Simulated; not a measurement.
# CsBr4, r2SCAN: a self-consistent calculation at fixed positions

Program: an electronic-structure code (development build), plane waves with its own PAW datasets. The system is an isolated atom, molecule or cluster in a periodic box.

## Input

Lengths are in Å, energies in eV and positions fractional. Keys for the starting density, mixing and convergence are left out.

```yaml
crystal:
  lattice:
    - [15.68862, 0.0, 0.0]
    - [0.0, 16.14723, 0.0]
    - [0.0, 0.0, 16.122467]
  atoms:
    - { symbol: Cs, position: [0.436951443, 0.470302305, 0.490733837] }
    - { symbol: Br, position: [0.384404522, 0.325784109, 0.326284495] }
    - { symbol: Br, position: [0.335307435, 0.674215891, 0.431064768] }
    - { symbol: Br, position: [0.664692565, 0.504295641, 0.501061985] }
    - { symbol: Br, position: [0.353900099, 0.394362276, 0.673715505] }
kpoints:
  mp_grid: { grid: [1, 1, 1], shift: [0.0, 0.0, 0.0] }
magnetization:
  spin_polarized: false
scf:
  occupations: { method: fermi_dirac }
  lower_state_search: "off"
hamiltonian:
  pseudopotentials: { kind: paw }
  xc: r2scan
basis:
  ecutwfc: 500
```

## Result

- Free energy: -16856.6933 eV per cell, -3371.3387 eV per atom (its zero depends on the PAW datasets)
- Energy extrapolated to zero smearing: -16856.2500 eV per cell
- Valence electrons: 37
- k-points at the start of the run: 1
- Spin: not polarised

Electrons near each atom are the smooth valence density's integral over a sphere (radii in Å: Cs 1.40, Br 1.40). The spheres may overlap, only waves up to 11 Å⁻¹ are summed, and the values aren't ionic charges.

| Atom | Electrons |
|---|---|
| Cs 1 | 6.67 |
| Br 2 | 5.82 |
| Br 3 | 5.81 |
| Br 4 | 5.83 |
| Br 5 | 5.84 |

Long-wave Fourier components of the smooth valence density, as its integral over the cell times exp(-iG·r), in electrons:

| h k l | d, Å | Re | Im |
|---|---|---|---|
| 0 1 0 | 16.147 | -26.7 | -5.59 |
| 0 0 1 | 16.122 | -27.7 | -3.32 |
| 1 0 0 | 15.689 | -23.9 | -13.2 |
| 0 1 1 | 11.409 | 21.8 | 0.25 |
| 0 1 -1 | 11.409 | 20.2 | 0.80 |
| 1 1 0 | 11.252 | 14.7 | 11.2 |
| 1 -1 0 | 11.252 | 20.4 | 0.91 |
| 1 0 1 | 11.244 | 16.0 | 9.62 |
| 1 0 -1 | 11.244 | 19.7 | 4.31 |
| 1 1 1 | 9.227 | -14.6 | -5.70 |
| 1 1 -1 | 9.227 | -14.4 | -2.31 |
| 1 -1 1 | 9.227 | -14.4 | 0.50 |
| 1 -1 -1 | 9.227 | -12.3 | -1.98 |
| 0 2 0 | 8.074 | 7.28 | 8.41 |

This state isn't known to be the ground state.
